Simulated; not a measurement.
# N4P2Li2, a composed functional: a self-consistent calculation at fixed positions

Program: an electronic-structure code (development build), plane waves with its own PAW datasets. The cell matches entry 1540914 of the Crystallography Open Database, at 0.989 times its volume per atom.

## Input

Lengths are in Å, energies in eV and positions fractional. Keys for the starting density, mixing and convergence are left out.

```yaml
crystal:
  lattice:
    - [0.0, 4.558471, 0.0]
    - [4.558471, 0.0, 0.0]
    - [2.279236, 2.279236, -3.546142]
  atoms:
    - { symbol: "N", position: [0.375, 0.2949, 0.75] }
    - { symbol: "N", position: [0.7051, 0.125, 0.25] }
    - { symbol: "N", position: [0.875, 0.9551, 0.75] }
    - { symbol: "N", position: [0.0449, 0.625, 0.25] }
    - { symbol: P, position: [0.0, 0.0, 0.0] }
    - { symbol: P, position: [0.75, 0.25, 0.5] }
    - { symbol: Li, position: [0.5, 0.5, 0.0] }
    - { symbol: Li, position: [0.25, 0.75, 0.5] }
kpoints:
  mp_grid: { grid: [5, 5, 5], shift: [0.0, 0.0, 0.0] }
magnetization:
  spin_polarized: false
scf:
  occupations: { method: fermi_dirac }
  lower_state_search: "off"
hamiltonian:
  pseudopotentials: { kind: paw }
  xc: { exchange: pbe, correlation: lyp }
basis:
  ecutwfc: 420
```

## Result

- Free energy: -3466.4786 eV per cell, -433.3098 eV per atom (its zero depends on the PAW datasets)
- Energy extrapolated to zero smearing: -3466.4786 eV per cell
- Valence electrons: 36
- k-points at the start of the run: 18
- Spin: not polarised

Electrons near each atom are the smooth valence density's integral over a sphere (radii in Å: N 1.02, P 1.39, Li 1.40). The spheres may overlap, only waves up to 11 Å⁻¹ are summed, and the values aren't ionic charges.

| Atom | Electrons |
|---|---|
| N 1 | 5.39 |
| N 2 | 5.39 |
| N 3 | 5.39 |
| N 4 | 5.39 |
| P 5 | 7.73 |
| P 6 | 7.73 |
| Li 7 | 3.32 |
| Li 8 | 3.32 |

Long-wave Fourier components of the smooth valence density, as its integral over the cell times exp(-iG·r), in electrons:

| h k l | d, Å | Re | Im |
|---|---|---|---|
| 0 1 0 | 3.835 | 3.02 | -3.02 |
| 0 1 1 | 3.835 | 3.02 | 3.02 |
| 1 0 1 | 3.835 | 3.02 | -3.02 |
| 1 0 0 | 3.835 | 3.02 | 3.02 |
| 1 1 0 | 2.385 | 4.99 | 10.0 |
| 1 1 2 | 2.385 | 4.99 | -10.0 |
| 1 -1 1 | 2.385 | 4.99 | 10.0 |
| 1 -1 -1 | 2.385 | 4.99 | -10.0 |
| 0 2 1 | 2.279 | -3.51 | 0.00 |
| 2 0 1 | 2.279 | -3.51 | 0.00 |
| 0 1 2 | 2.099 | -2.74 | 2.74 |
| 0 1 -1 | 2.099 | -2.74 | -2.74 |
| 1 0 2 | 2.099 | -2.74 | -2.74 |
| 1 0 -1 | 2.099 | -2.74 | 2.74 |

This state isn't known to be the ground state.
